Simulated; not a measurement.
# Eu2In4As4, PBE: a self-consistent calculation at fixed positions

Program: an electronic-structure code (development build), plane waves with its own PAW datasets. The cell is strained, with displaced atoms. It was generated, and needn't be a real material.

## Input

Lengths are in Å, energies in eV and positions fractional. Keys for the starting density, mixing and convergence are left out.

```yaml
crystal:
  lattice:
    - [4.214474, 0.101577, 0.083405]
    - [-2.019269, 3.853174, 0.0488]
    - [0.35468, 0.444401, 18.184835]
  atoms:
    - { symbol: Eu, position: [0.99029, 0.985568, 0.493383] }
    - { symbol: Eu, position: [0.987106, 0.98027, 0.990234] }
    - { symbol: In, position: [0.62653, 0.302958, 0.332671] }
    - { symbol: In, position: [0.363223, 0.679505, 0.817539] }
    - { symbol: In, position: [0.596836, 0.354143, 0.166836] }
    - { symbol: In, position: [0.311374, 0.634454, 0.681056] }
    - { symbol: As, position: [0.438929, 0.689396, 0.373584] }
    - { symbol: As, position: [0.723017, 0.355941, 0.893205] }
    - { symbol: As, position: [0.274176, 0.635524, 0.116236] }
    - { symbol: As, position: [0.636038, 0.335148, 0.608161] }
kpoints:
  mp_grid: { grid: [5, 5, 1], shift: [0.5, 0.0, 0.0] }
magnetization:
  spin_polarized: false
scf:
  occupations: { method: fermi_dirac }
  lower_state_search: "off"
hamiltonian:
  pseudopotentials: { kind: paw }
  xc: pbe
basis:
  ecutwfc: 420
```

## Result

- Free energy: -59338.4258 eV per cell, -5933.8426 eV per atom (its zero depends on the PAW datasets)
- Energy extrapolated to zero smearing: -59337.5045 eV per cell
- Valence electrons: 146
- k-points at the start of the run: 13
- Spin: not polarised

Electrons near each atom are the smooth valence density's integral over a sphere (radii in Å: Eu 1.40, In 1.40, As 1.40). The spheres may overlap, only waves up to 11 Å⁻¹ are summed, and the values aren't ionic charges.

| Atom | Electrons |
|---|---|
| Eu 1 | 14.67 |
| Eu 2 | 14.69 |
| In 3 | 11.65 |
| In 4 | 11.48 |
| In 5 | 11.52 |
| In 6 | 11.50 |
| As 7 | 14.29 |
| As 8 | 14.06 |
| As 9 | 14.15 |
| As 10 | 14.00 |

Long-wave Fourier components of the smooth valence density, as the integral over the cell of the density times exp(-iG·r), in electrons:

| h k l | d, Å | Re | Im |
|---|---|---|---|
| 0 0 1 | 18.160 | 0.65 | -0.54 |
| 0 0 2 | 9.080 | 10.7 | 3.07 |
| 0 0 3 | 6.053 | 2.22 | -1.17 |
| 0 0 4 | 4.540 | -34.6 | 2.39 |
| 0 1 0 | 3.897 | -20.6 | 2.13 |
| 0 1 1 | 3.847 | -5.91 | -0.31 |
| 1 0 0 | 3.776 | -22.0 | 2.43 |
| 0 1 -1 | 3.775 | -2.32 | 2.50 |
| 1 0 1 | 3.739 | 9.38 | 3.43 |
| 1 0 -1 | 3.656 | 8.51 | -9.38 |
| 0 1 2 | 3.643 | 25.9 | 5.41 |
| 1 -1 0 | 3.635 | -7.14 | -0.64 |
| 0 0 5 | 3.632 | -2.47 | 15.1 |
| 1 -1 1 | 3.572 | -9.13 | -5.78 |

This state isn't known to be the ground state. Spin polarisation was switched off, and a magnetic state may lie much lower.
